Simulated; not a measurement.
# Cu2N2, PBE: a self-consistent calculation at fixed positions

Program: an electronic-structure code (development build), plane waves with its own PAW datasets. The cell is a known structure type with other elements put in, at an estimated volume. It was generated, and needn't be a real material.

## Input

Lengths are in Å, energies in eV and positions fractional. Keys for the starting density, mixing and convergence are left out.

```yaml
crystal:
  lattice:
    - [2.97712667, 0.0, 0.0]
    - [-1.48856334, 2.57827116, 0.0]
    - [0.0, 0.0, 4.84989614]
  atoms:
    - { symbol: Cu, position: [0.6667, 0.3333, 0.0], spin: 1, spin_axis: [1.0, 0.0, 0.0] }
    - { symbol: Cu, position: [0.3334, 0.6667, 0.5], spin: 1, spin_axis: [1.0, 0.0, 0.0] }
    - { symbol: "N", position: [0.6667, 0.3333, 0.377] }
    - { symbol: "N", position: [0.3334, 0.6667, 0.877] }
kpoints:
  mp_grid: { grid: [7, 7, 4], shift: [0.0, 0.0, 0.0] }
magnetization:
  noncollinear: true
  spin_orbit: false
  spin_spiral: { q: [0.307, 0.487, -0.378] }
scf:
  occupations: { method: methfessel_paxton, width: 0.2603 }
hamiltonian:
  pseudopotentials: { kind: paw }
  xc: pbe
basis:
  ecutwfc: 420
```

## Result

- Free energy: -14013.5389 eV per cell, -3503.3847 eV per atom (its zero depends on the PAW datasets)
- Energy extrapolated to zero smearing: -14013.5378 eV per cell
- Valence electrons: 48
- k-points at the start of the run: 99
- Spin: spinor wavefunctions, with every site's spin moment under 0.01 μB

Electrons near each atom are the smooth valence density's integral over a sphere (radii in Å: Cu 1.40, N 1.02). The spheres may overlap, only waves up to 11 Å⁻¹ are summed, and the values aren't ionic charges.

| Atom | Electrons |
|---|---|
| Cu 1 | 20.10 |
| Cu 2 | 20.10 |
| N 3 | 5.10 |
| N 4 | 5.10 |

Long-wave Fourier components of the smooth valence density, as its integral over the cell times exp(-iG·r), in electrons:

| h k l | d, Å | Re | Im |
|---|---|---|---|
| 0 1 0 | 2.578 | -16.3 | 0.00 |
| 1 0 0 | 2.578 | -16.3 | 0.01 |
| 1 -1 0 | 2.578 | -16.3 | 0.01 |
| 0 0 2 | 2.425 | 26.0 | 5.49 |
| 0 1 1 | 2.277 | -3.06 | -18.4 |
| 0 1 -1 | 2.277 | 3.05 | -18.4 |
| 1 0 1 | 2.277 | 3.06 | 18.4 |
| 1 0 -1 | 2.277 | -3.05 | 18.4 |
| 1 -1 1 | 2.277 | -3.06 | -18.4 |
| 1 -1 -1 | 2.277 | 3.05 | -18.4 |
| 0 1 2 | 1.766 | -10.2 | -1.59 |
| 0 1 -2 | 1.766 | -10.2 | 1.59 |
| 1 0 2 | 1.766 | -10.2 | -1.59 |
| 1 0 -2 | 1.766 | -10.2 | 1.59 |

This state isn't known to be the ground state.
